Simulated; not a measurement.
# Be2Si2Rh2Cd, PBE: a self-consistent calculation at fixed positions

Program: an electronic-structure code (development build), plane waves with its own PAW datasets. The cell is a crystal's, with a point defect. It was generated, and needn't be a real material.

## Input

Lengths are in Å, energies in eV and positions fractional. Keys for the starting density, mixing and convergence are left out.

```yaml
crystal:
  lattice:
    - [3.86101, 0.001365, -0.010736]
    - [0.001365, 3.85496, 0.009232]
    - [-0.017923, 0.015411, 6.494499]
  atoms:
    - { symbol: Be, position: [0.279885, 0.295889, 0.670309] }
    - { symbol: Be, position: [0.729056, 0.733314, 0.311376] }
    - { symbol: Si, position: [0.283772, 0.272186, 0.18258] }
    - { symbol: Si, position: [0.727711, 0.690036, 0.832196] }
    - { symbol: Rh, position: [0.738904, 0.248521, 0.042888] }
    - { symbol: Rh, position: [0.193268, 0.741124, 0.011012] }
    - { symbol: Cd, position: [0.692365, 0.164278, 0.525066] }
kpoints:
  mp_grid: { grid: [5, 5, 3], shift: [0.0, 0.5, 0.5] }
magnetization:
  spin_polarized: false
scf:
  occupations: { method: fermi_dirac }
  lower_state_search: "off"
hamiltonian:
  pseudopotentials: { kind: paw }
  xc: pbe
basis:
  ecutwfc: 420
```

## Result

- Free energy: -22513.4234 eV per cell, -3216.2033 eV per atom (its zero depends on the PAW datasets)
- Energy extrapolated to zero smearing: -22513.3850 eV per cell
- Valence electrons: 66
- k-points at the start of the run: 38
- Spin: not polarised

Electrons near each atom are the smooth valence density's integral over a sphere (radii in Å: Be 1.31, Si 1.40, Rh 1.40, Cd 1.40). The spheres may overlap, only waves up to 11 Å⁻¹ are summed, and the values aren't ionic charges.

| Atom | Electrons |
|---|---|
| Be 1 | 2.21 |
| Be 2 | 1.85 |
| Si 3 | 4.85 |
| Si 4 | 4.20 |
| Rh 5 | 17.15 |
| Rh 6 | 17.03 |
| Cd 7 | 19.25 |

Long-wave Fourier components of the smooth valence density, as its integral over the cell times exp(-iG·r), in electrons:

| h k l | d, Å | Re | Im |
|---|---|---|---|
| 0 0 1 | 6.494 | 13.5 | -2.48 |
| 1 0 0 | 3.861 | -2.89 | 15.2 |
| 0 1 0 | 3.855 | 6.03 | -13.4 |
| 1 0 -1 | 3.327 | 9.15 | -11.9 |
| 0 1 1 | 3.322 | -9.66 | 13.4 |
| 1 0 1 | 3.311 | 7.18 | -13.4 |
| 0 1 -1 | 3.308 | -6.52 | 11.8 |
| 0 0 2 | 3.247 | 32.3 | -11.9 |
| 1 1 0 | 2.729 | 24.6 | 14.6 |
| 1 -1 0 | 2.727 | -29.3 | -1.64 |
| 1 -1 -1 | 2.521 | -5.17 | -6.54 |
| 1 1 -1 | 2.516 | 10.3 | -3.07 |
| 1 1 1 | 2.515 | 8.81 | -6.55 |
| 1 -1 1 | 2.508 | -6.22 | -4.20 |

This state isn't known to be the ground state.
